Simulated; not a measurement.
# BiAgCs2Br6, PBEsol: a self-consistent calculation at fixed positions

Program: an electronic-structure code (development build), plane waves with its own PAW datasets. The cell is disordered. It was generated, and needn't be a real material.

## Input

Lengths are in Å, energies in eV and positions fractional. Keys for the starting density, mixing and convergence are left out.

```yaml
crystal:
  lattice:
    - [7.71467, -0.126836, 0.539925]
    - [0.213281, 6.071192, 0.205656]
    - [-0.234585, -1.111483, 8.005482]
  atoms:
    - { symbol: Bi, position: [0.12131, 0.033477, 0.756591] }
    - { symbol: Ag, position: [0.415698, 0.392218, 0.722886] }
    - { symbol: Cs, position: [0.849803, 0.571774, 0.534444] }
    - { symbol: Cs, position: [0.392847, 0.410899, 0.222758] }
    - { symbol: Br, position: [0.072703, 0.044608, 0.385797] }
    - { symbol: Br, position: [0.607096, 0.7497, 0.928939] }
    - { symbol: Br, position: [0.944041, 0.348312, 0.088031] }
    - { symbol: Br, position: [0.435345, 0.939253, 0.507247] }
    - { symbol: Br, position: [0.737087, 0.15437, 0.826181] }
    - { symbol: Br, position: [0.077612, 0.794092, 0.066523] }
kpoints:
  mp_grid: { grid: [3, 3, 3], shift: [0.0, 0.0, 0.0] }
magnetization:
  spin_polarized: false
scf:
  occupations: { method: fermi_dirac }
  lower_state_search: "off"
hamiltonian:
  pseudopotentials: { kind: paw }
  xc: pbesol
total_charge: -1
basis:
  ecutwfc: 420
```

## Result

- Free energy: -47355.3048 eV per cell, -4735.5305 eV per atom (its zero depends on the PAW datasets)
- Energy extrapolated to zero smearing: -47355.2080 eV per cell
- Valence electrons: 95
- k-points at the start of the run: 14
- Spin: not polarised

Electrons near each atom are the smooth valence density's integral over a sphere (radii in Å: Bi 1.40, Ag 1.40, Cs 1.40, Br 1.40). The spheres may overlap, only waves up to 11 Å⁻¹ are summed, and the values aren't ionic charges.

| Atom | Electrons |
|---|---|
| Bi 1 | 12.61 |
| Ag 2 | 17.83 |
| Cs 3 | 6.69 |
| Cs 4 | 6.69 |
| Br 5 | 6.06 |
| Br 6 | 6.02 |
| Br 7 | 6.03 |
| Br 8 | 6.05 |
| Br 9 | 6.03 |
| Br 10 | 6.01 |

Long-wave Fourier components of the smooth valence density, as its integral over the cell times exp(-iG·r), in electrons:

| h k l | d, Å | Re | Im |
|---|---|---|---|
| 0 0 1 | 8.033 | 0.25 | 23.8 |
| 1 0 0 | 7.725 | -1.27 | -12.6 |
| 0 1 0 | 6.043 | -0.27 | -11.4 |
| 1 0 1 | 5.697 | 8.19 | -6.04 |
| 1 0 -1 | 5.447 | 0.58 | 14.7 |
| 0 1 -1 | 5.095 | -11.0 | -1.43 |
| 1 1 0 | 4.820 | 11.9 | -0.83 |
| 1 -1 0 | 4.702 | 23.2 | -9.42 |
| 0 1 1 | 4.601 | 7.19 | 4.08 |
| 1 -1 1 | 4.267 | 2.21 | 23.9 |
| 1 1 -1 | 4.240 | 9.71 | -4.37 |
| 1 1 1 | 4.034 | 0.83 | 10.3 |
| 0 0 2 | 4.016 | -14.3 | -4.03 |
| 1 -1 -1 | 3.877 | -7.20 | -8.05 |

This state isn't known to be the ground state.
